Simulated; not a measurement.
# LiBaO4Si, a composed functional: a self-consistent calculation at fixed positions

Program: an electronic-structure code (development build), plane waves with its own PAW datasets. The cell is a known structure type with other elements put in, then strained and with its atoms displaced. It was generated, and needn't be a real material.

## Input

Lengths are in Å, energies in eV and positions fractional. Keys for the starting density, mixing and convergence are left out.

```yaml
crystal:
  lattice:
    - [0.122121, 5.086508, 0.033778]
    - [5.157357, 0.122121, 0.01752]
    - [2.626179, 2.578173, -3.883863]
  atoms:
    - { symbol: Li, position: [0.496446, 0.488012, 0.014233] }
    - { symbol: Ba, position: [0.753872, 0.248201, 0.535518] }
    - { symbol: O, position: [0.303751, 0.401506, 0.723349] }
    - { symbol: O, position: [0.609047, 0.016549, 0.2644] }
    - { symbol: O, position: [0.996143, 0.896415, 0.713642] }
    - { symbol: O, position: [0.118959, 0.699469, 0.274647] }
    - { symbol: Si, position: [0.97419, 0.015628, 0.031769] }
kpoints:
  mp_grid: { grid: [4, 4, 5], shift: [0.5, 0.0, 0.0] }
magnetization:
  spin_polarized: false
scf:
  occupations: { method: cold, width: 0.0129 }
  lower_state_search: "off"
hamiltonian:
  pseudopotentials: { kind: paw }
  xc: { exchange: rpbe, correlation: none }
basis:
  ecutwfc: 420
```

## Result

- Free energy: -8950.8777 eV per cell, -1278.6968 eV per atom (its zero depends on the PAW datasets)
- Energy extrapolated to zero smearing: -8950.8777 eV per cell
- Valence electrons: 41
- k-points at the start of the run: 40
- Spin: not polarised

Electrons near each atom are the smooth valence density's integral over a sphere (radii in Å: Li 1.40, Ba 1.40, O 0.95, Si 1.40). The spheres may overlap, only waves up to 11 Å⁻¹ are summed, and the values aren't ionic charges.

| Atom | Electrons |
|---|---|
| Li 1 | 2.43 |
| Ba 2 | 7.66 |
| O 3 | 5.55 |
| O 4 | 5.71 |
| O 5 | 5.53 |
| O 6 | 5.60 |
| Si 7 | 4.50 |

Long-wave Fourier components of the smooth valence density, as its integral over the cell times exp(-iG·r), in electrons:

| h k l | d, Å | Re | Im |
|---|---|---|---|
| 0 1 0 | 4.315 | 3.41 | -1.34 |
| 0 1 1 | 4.290 | 4.78 | 0.24 |
| 1 0 0 | 4.287 | 3.15 | 0.74 |
| 1 0 1 | 4.236 | 1.80 | -0.59 |
| 0 0 1 | 3.909 | -4.66 | 0.41 |
| 1 1 1 | 3.708 | -1.64 | 2.32 |
| 1 -1 0 | 3.535 | -1.88 | 0.70 |
| 1 1 0 | 2.709 | 6.04 | 13.7 |
| 1 1 2 | 2.671 | 4.92 | -15.2 |
| 1 -1 -1 | 2.628 | 4.02 | -12.4 |
| 1 -1 1 | 2.616 | 4.60 | 12.9 |
| 0 2 1 | 2.576 | -6.38 | -0.05 |
| 2 0 1 | 2.541 | -6.49 | -0.40 |
| 0 1 -1 | 2.332 | -5.00 | 3.55 |

This state isn't known to be the ground state.
